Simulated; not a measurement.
# Ge4Cl4Te4, a composed functional: a self-consistent calculation at fixed positions

Program: an electronic-structure code (development build), plane waves with its own PAW datasets. The cell is a known structure type with other elements put in, at an estimated volume, with no exact symmetry. It was generated, and needn't be a real material.

## Input

Lengths are in Å, energies in eV and positions fractional. Keys for the starting density, mixing and convergence are left out.

```yaml
crystal:
  lattice:
    - [5.84829653, 0.00560581, -0.03509102]
    - [0.01385684, 14.28141886, 0.07531684]
    - [-0.02447694, 0.02125325, 4.00930301]
  atoms:
    - { symbol: Ge, position: [0.0441, 0.307588, 0.938865] }
    - { symbol: Ge, position: [0.982196, 0.699606, 0.975842] }
    - { symbol: Ge, position: [0.519129, 0.182346, 0.525671] }
    - { symbol: Ge, position: [0.465256, 0.816217, 0.563913] }
    - { symbol: Cl, position: [0.311652, 0.435453, 0.024397] }
    - { symbol: Cl, position: [0.729703, 0.549442, 0.006527] }
    - { symbol: Cl, position: [0.770581, 0.069591, 0.506656] }
    - { symbol: Cl, position: [0.278801, 0.925071, 0.520069] }
    - { symbol: Te, position: [0.249728, 0.158485, 0.038154] }
    - { symbol: Te, position: [0.795059, 0.839946, 0.979824] }
    - { symbol: Te, position: [0.71159, 0.345244, 0.508331] }
    - { symbol: Te, position: [0.2384, 0.669774, 0.430221] }
kpoints:
  mp_grid: { grid: [3, 2, 5], shift: [0.0, 0.0, 0.0] }
magnetization:
  spin_polarized: false
scf:
  occupations: { method: fermi_dirac }
  lower_state_search: "off"
hamiltonian:
  pseudopotentials: { kind: paw }
  xc:
    exchange: { pbe: { weight: 1.0, kappa: 1.255, mu: 0.217 } }
    correlation: pbe
basis:
  ecutwfc: 420
```

## Result

- Free energy: -49452.6312 eV per cell, -4121.0526 eV per atom (its zero depends on the PAW datasets)
- Energy extrapolated to zero smearing: -49452.5234 eV per cell
- Valence electrons: 148
- k-points at the start of the run: 16
- Spin: not polarised

Electrons near each atom are the smooth valence density's integral over a sphere (radii in Å: Ge 1.40, Cl 1.28, Te 1.40). The spheres may overlap, only waves up to 11 Å⁻¹ are summed, and the values aren't ionic charges.

| Atom | Electrons |
|---|---|
| Ge 1 | 12.85 |
| Ge 2 | 13.25 |
| Ge 3 | 13.14 |
| Ge 4 | 13.53 |
| Cl 5 | 6.15 |
| Cl 6 | 6.13 |
| Cl 7 | 6.26 |
| Cl 8 | 6.50 |
| Te 9 | 14.27 |
| Te 10 | 14.31 |
| Te 11 | 14.07 |
| Te 12 | 14.25 |

Long-wave Fourier components of the smooth valence density, as its integral over the cell times exp(-iG·r), in electrons:

| h k l | d, Å | Re | Im |
|---|---|---|---|
| 0 1 0 | 14.281 | 1.98 | 0.71 |
| 0 2 0 | 7.140 | -44.7 | 2.94 |
| 1 0 0 | 5.848 | -1.83 | -3.49 |
| 1 1 0 | 5.416 | -11.2 | 5.77 |
| 1 -1 0 | 5.408 | -12.6 | -8.46 |
| 0 3 0 | 4.760 | -5.48 | -6.18 |
| 1 2 0 | 4.529 | -28.3 | 3.65 |
| 1 -2 0 | 4.520 | 17.7 | 7.36 |
| 0 0 1 | 4.009 | 0.93 | 6.10 |
| 0 1 1 | 3.870 | -8.27 | 4.79 |
| 0 1 -1 | 3.849 | -9.76 | -1.78 |
| 1 3 0 | 3.696 | 34.3 | -2.00 |
| 1 -3 0 | 3.688 | 33.0 | -1.02 |
| 0 4 0 | 3.570 | -25.0 | 1.48 |

This state isn't known to be the ground state.
